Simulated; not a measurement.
# Bi4Cu4S8, r2SCAN: a self-consistent calculation at fixed positions

Program: an electronic-structure code (development build), plane waves with its own PAW datasets. The cell matches entry 8103993 of the Crystallography Open Database, at 1.012 times its volume per atom.

## Input

Lengths are in Å, energies in eV and positions fractional. Keys for the starting density, mixing and convergence are left out.

```yaml
crystal:
  lattice:
    - [6.14847754, 0.0, 0.0]
    - [0.0, 3.90491063, 0.0]
    - [0.0, 0.0, 14.56762548]
  atoms:
    - { symbol: Bi, position: [0.228, 0.25, 0.063] }
    - { symbol: Bi, position: [0.272, 0.75, 0.563] }
    - { symbol: Bi, position: [0.728, 0.25, 0.437] }
    - { symbol: Bi, position: [0.772, 0.75, 0.937] }
    - { symbol: Cu, position: [0.25, 0.25, 0.825] }
    - { symbol: Cu, position: [0.25, 0.75, 0.325] }
    - { symbol: Cu, position: [0.75, 0.25, 0.675] }
    - { symbol: Cu, position: [0.75, 0.75, 0.175] }
    - { symbol: S, position: [0.875, 0.25, 0.825] }
    - { symbol: S, position: [0.625, 0.75, 0.325] }
    - { symbol: S, position: [0.375, 0.25, 0.675] }
    - { symbol: S, position: [0.125, 0.75, 0.175] }
    - { symbol: S, position: [0.625, 0.25, 0.097] }
    - { symbol: S, position: [0.875, 0.75, 0.597] }
    - { symbol: S, position: [0.125, 0.25, 0.403] }
    - { symbol: S, position: [0.375, 0.75, 0.903] }
kpoints:
  mp_grid: { grid: [3, 5, 2], shift: [0.0, 0.5, 0.0] }
magnetization:
  spin_polarized: false
scf:
  occupations: { method: fermi_dirac }
  lower_state_search: "off"
hamiltonian:
  pseudopotentials: { kind: paw }
  xc: r2scan
basis:
  ecutwfc: 500
```

## Result

- Free energy: -83421.1888 eV per cell, -5213.8243 eV per atom (its zero depends on the PAW datasets)
- Energy extrapolated to zero smearing: -83421.1872 eV per cell
- Valence electrons: 184
- k-points at the start of the run: 12
- Spin: not polarised

Electrons near each atom are the smooth valence density's integral over a sphere (radii in Å: Bi 1.40, Cu 1.40, S 1.32). The spheres may overlap, only waves up to 11 Å⁻¹ are summed, and the values aren't ionic charges.

| Atom | Electrons |
|---|---|
| Bi 1 | 12.74 |
| Bi 2 | 12.74 |
| Bi 3 | 12.74 |
| Bi 4 | 12.74 |
| Cu 5 | 18.61 |
| Cu 6 | 18.61 |
| Cu 7 | 18.61 |
| Cu 8 | 18.61 |
| S 9 | 5.42 |
| S 10 | 5.42 |
| S 11 | 5.42 |
| S 12 | 5.42 |
| S 13 | 5.40 |
| S 14 | 5.40 |
| S 15 | 5.40 |
| S 16 | 5.40 |

Long-wave Fourier components of the smooth valence density, as its integral over the cell times exp(-iG·r), in electrons:

| h k l | d, Å | Re | Im |
|---|---|---|---|
| 0 0 2 | 7.284 | -10.8 | 0.00 |
| 1 0 1 | 5.665 | 1.08 | 0.00 |
| 1 0 -1 | 5.665 | 1.08 | 0.00 |
| 1 0 2 | 4.698 | 25.1 | 0.00 |
| 1 0 -2 | 4.698 | -25.1 | 0.00 |
| 1 0 3 | 3.811 | -5.41 | 0.00 |
| 1 0 -3 | 3.811 | -5.41 | 0.00 |
| 0 1 1 | 3.772 | 46.5 | 0.00 |
| 0 1 -1 | 3.772 | -46.5 | 0.00 |
| 0 0 4 | 3.642 | -34.5 | 0.00 |
| 1 1 1 | 3.215 | -47.4 | 0.00 |
| 1 1 -1 | 3.215 | -47.4 | 0.00 |
| 1 -1 1 | 3.215 | 47.4 | 0.00 |
| 1 -1 -1 | 3.215 | 47.4 | 0.00 |

This state isn't known to be the ground state.
